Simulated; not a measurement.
# Sn4Pd4, a composed functional: a self-consistent calculation at fixed positions

Program: an electronic-structure code (development build), plane waves with its own PAW datasets. The cell matches entry 1538805 of the Crystallography Open Database, at 1.012 times its volume per atom.

## Input

Lengths are in Å, energies in eV and positions fractional. Keys for the starting density, mixing and convergence are left out.

```yaml
crystal:
  lattice:
    - [6.33585928, 0.0, 0.0]
    - [0.0, 3.87581883, 0.0]
    - [0.0, 0.0, 6.14508063]
  atoms:
    - { symbol: Sn, position: [0.59, 0.25, 0.182] }
    - { symbol: Sn, position: [0.91, 0.25, 0.682] }
    - { symbol: Sn, position: [0.09, 0.75, 0.318] }
    - { symbol: Sn, position: [0.41, 0.75, 0.818] }
    - { symbol: Pd, position: [0.182, 0.25, 0.007] }
    - { symbol: Pd, position: [0.318, 0.25, 0.507] }
    - { symbol: Pd, position: [0.682, 0.75, 0.493] }
    - { symbol: Pd, position: [0.818, 0.75, 0.993] }
kpoints:
  mp_grid: { grid: [3, 5, 3], shift: [0.0, 0.5, 0.5] }
magnetization:
  spin_polarized: false
scf:
  occupations: { method: fermi_dirac }
  lower_state_search: "off"
hamiltonian:
  pseudopotentials: { kind: paw }
  xc: { exchange: rpbe, correlation: vwn5 }
basis:
  ecutwfc: 420
```

## Result

- Free energy: -52494.5381 eV per cell, -6561.8173 eV per atom (its zero depends on the PAW datasets)
- Energy extrapolated to zero smearing: -52494.5145 eV per cell
- Valence electrons: 128
- k-points at the start of the run: 12
- Spin: not polarised

Electrons near each atom are the smooth valence density's integral over a sphere (radii in Å: Sn 1.40, Pd 1.40). The spheres may overlap, only waves up to 11 Å⁻¹ are summed, and the values aren't ionic charges.

| Atom | Electrons |
|---|---|
| Sn 1 | 12.39 |
| Sn 2 | 12.39 |
| Sn 3 | 12.39 |
| Sn 4 | 12.39 |
| Pd 5 | 17.47 |
| Pd 6 | 17.47 |
| Pd 7 | 17.47 |
| Pd 8 | 17.47 |

Long-wave Fourier components of the smooth valence density, as its integral over the cell times exp(-iG·r), in electrons:

| h k l | d, Å | Re | Im |
|---|---|---|---|
| 1 0 1 | 4.411 | 9.42 | 0.00 |
| 1 0 -1 | 4.411 | 9.42 | 0.00 |
| 1 1 0 | 3.306 | -26.9 | 0.00 |
| 1 -1 0 | 3.306 | 26.9 | 0.00 |
| 2 0 0 | 3.168 | -17.6 | 0.00 |
| 0 0 2 | 3.072 | 25.7 | 0.00 |
| 1 1 1 | 2.912 | 23.6 | 0.00 |
| 1 1 -1 | 2.912 | -23.6 | 0.00 |
| 1 -1 1 | 2.912 | -23.6 | 0.00 |
| 1 -1 -1 | 2.912 | 23.6 | 0.00 |
| 2 0 1 | 2.816 | -26.9 | 0.00 |
| 2 0 -1 | 2.816 | 26.9 | 0.00 |
| 1 0 2 | 2.765 | 8.85 | 0.00 |
| 1 0 -2 | 2.765 | -8.85 | 0.00 |

This state isn't known to be the ground state.
